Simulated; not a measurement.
# V2Cl2B2, a composed functional: a self-consistent calculation at fixed positions

Program: an electronic-structure code (development build), plane waves with its own PAW datasets. The cell is a known structure type with other elements put in, at an estimated volume. It was generated, and needn't be a real material.

## Input

Lengths are in Å, energies in eV and positions fractional. Keys for the starting density, mixing and convergence are left out.

```yaml
crystal:
  lattice:
    - [3.788656, 0.0, 0.0]
    - [0.0, 3.307557, 0.0]
    - [0.0, 0.0, 7.928113]
  atoms:
    - { symbol: V, position: [0.0, 0.5, 0.1148] }
    - { symbol: V, position: [0.5, 0.0, 0.8852] }
    - { symbol: Cl, position: [0.0, 0.0, 0.3279] }
    - { symbol: Cl, position: [0.5, 0.5, 0.6721] }
    - { symbol: B, position: [0.0, 0.0, 0.9542] }
    - { symbol: B, position: [0.5, 0.5, 0.0458] }
kpoints:
  mp_grid: { grid: [5, 5, 3], shift: [0.5, 0.0, 0.5] }
magnetization:
  spin_polarized: false
scf:
  occupations: { method: gaussian, width: 0.201 }
  lower_state_search: "off"
hamiltonian:
  pseudopotentials: { kind: paw }
  xc: { exchange: slater, correlation: pbe }
basis:
  ecutwfc: 420
```

## Result

- Free energy: -8016.8582 eV per cell, -1336.1430 eV per atom (its zero depends on the PAW datasets)
- Energy extrapolated to zero smearing: -8016.8433 eV per cell
- Valence electrons: 46
- k-points at the start of the run: 18
- Spin: not polarised

Electrons near each atom are the smooth valence density's integral over a sphere (radii in Å: V 1.40, Cl 1.28, B 1.15). The spheres may overlap, only waves up to 11 Å⁻¹ are summed, and the values aren't ionic charges.

| Atom | Electrons |
|---|---|
| V 1 | 12.87 |
| V 2 | 12.87 |
| Cl 3 | 6.16 |
| Cl 4 | 6.16 |
| B 5 | 3.05 |
| B 6 | 3.05 |

Long-wave Fourier components of the smooth valence density, as its integral over the cell times exp(-iG·r), in electrons:

| h k l | d, Å | Re | Im |
|---|---|---|---|
| 0 0 1 | 7.928 | 17.2 | 0.00 |
| 0 0 2 | 3.964 | 0.69 | 0.00 |
| 1 0 1 | 3.418 | 0.00 | -18.0 |
| 1 0 -1 | 3.418 | 0.00 | 18.0 |
| 0 1 1 | 3.053 | 0.00 | 5.51 |
| 0 1 -1 | 3.053 | 0.00 | -5.51 |
| 1 0 2 | 2.739 | 0.00 | -9.17 |
| 1 0 -2 | 2.739 | 0.00 | 9.17 |
| 0 0 3 | 2.643 | -1.24 | 0.00 |
| 0 1 2 | 2.540 | 0.00 | 19.7 |
| 0 1 -2 | 2.540 | 0.00 | -19.7 |
| 1 1 0 | 2.492 | -7.38 | 0.00 |
| 1 -1 0 | 2.492 | -7.38 | 0.00 |
| 1 1 1 | 2.377 | -10.7 | 0.00 |

This state isn't known to be the ground state.
